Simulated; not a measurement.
# PClBa2, r2SCAN: a self-consistent calculation at fixed positions

Program: an electronic-structure code (development build), plane waves with its own PAW datasets. The cell is strained, with displaced atoms. It was generated, and needn't be a real material.

## Input

Lengths are in Å, energies in eV and positions fractional. Keys for the starting density, mixing and convergence are left out.

```yaml
crystal:
  lattice:
    - [2.298497, 4.030911, -0.017725]
    - [-2.27955, 4.019972, 0.008988]
    - [-2.329532, 1.328095, 7.648337]
  atoms:
    - { symbol: P, position: [0.530442, 0.992133, 0.483651] }
    - { symbol: Cl, position: [0.011546, 0.008811, 0.998504] }
    - { symbol: Ba, position: [0.185545, 0.480764, 0.764457] }
    - { symbol: Ba, position: [0.721065, 0.525542, 0.250964] }
kpoints:
  mp_grid: { grid: [5, 5, 3], shift: [0.0, 0.0, 0.5] }
magnetization:
  spin_polarized: false
scf:
  occupations: { method: fermi_dirac }
  lower_state_search: "off"
hamiltonian:
  pseudopotentials: { kind: paw }
  xc: r2scan
basis:
  ecutwfc: 500
```

## Result

- Free energy: -13778.7456 eV per cell, -3444.6864 eV per atom (its zero depends on the PAW datasets)
- Energy extrapolated to zero smearing: -13778.7442 eV per cell
- Valence electrons: 32
- k-points at the start of the run: 38
- Spin: not polarised

Electrons near each atom are the smooth valence density's integral over a sphere (radii in Å: P 1.39, Cl 1.28, Ba 1.40). The spheres may overlap, only waves up to 11 Å⁻¹ are summed, and the values aren't ionic charges.

| Atom | Electrons |
|---|---|
| P 1 | 4.36 |
| Cl 2 | 6.28 |
| Ba 3 | 7.36 |
| Ba 4 | 7.37 |

Long-wave Fourier components of the smooth valence density, as its integral over the cell times exp(-iG·r), in electrons:

| h k l | d, Å | Re | Im |
|---|---|---|---|
| 0 0 1 | 7.636 | 2.30 | -0.47 |
| 1 1 0 | 3.966 | -0.69 | -0.87 |
| 1 0 0 | 3.921 | 2.89 | 0.56 |
| 0 1 1 | 3.919 | 2.81 | -0.76 |
| 0 0 2 | 3.818 | -2.31 | 1.60 |
| 1 1 1 | 3.795 | -1.86 | -2.81 |
| 1 0 -1 | 3.779 | -1.72 | -4.44 |
| 0 1 0 | 3.742 | -2.13 | 0.07 |
| 1 1 -1 | 3.297 | 13.4 | 1.28 |
| 0 1 2 | 3.277 | 14.0 | -0.48 |
| 1 0 1 | 3.256 | 13.7 | 1.41 |
| 1 0 -2 | 3.025 | 0.57 | -0.20 |
| 1 1 2 | 3.021 | 2.85 | -0.32 |
| 0 1 -1 | 2.988 | 0.46 | -0.22 |

This state isn't known to be the ground state.
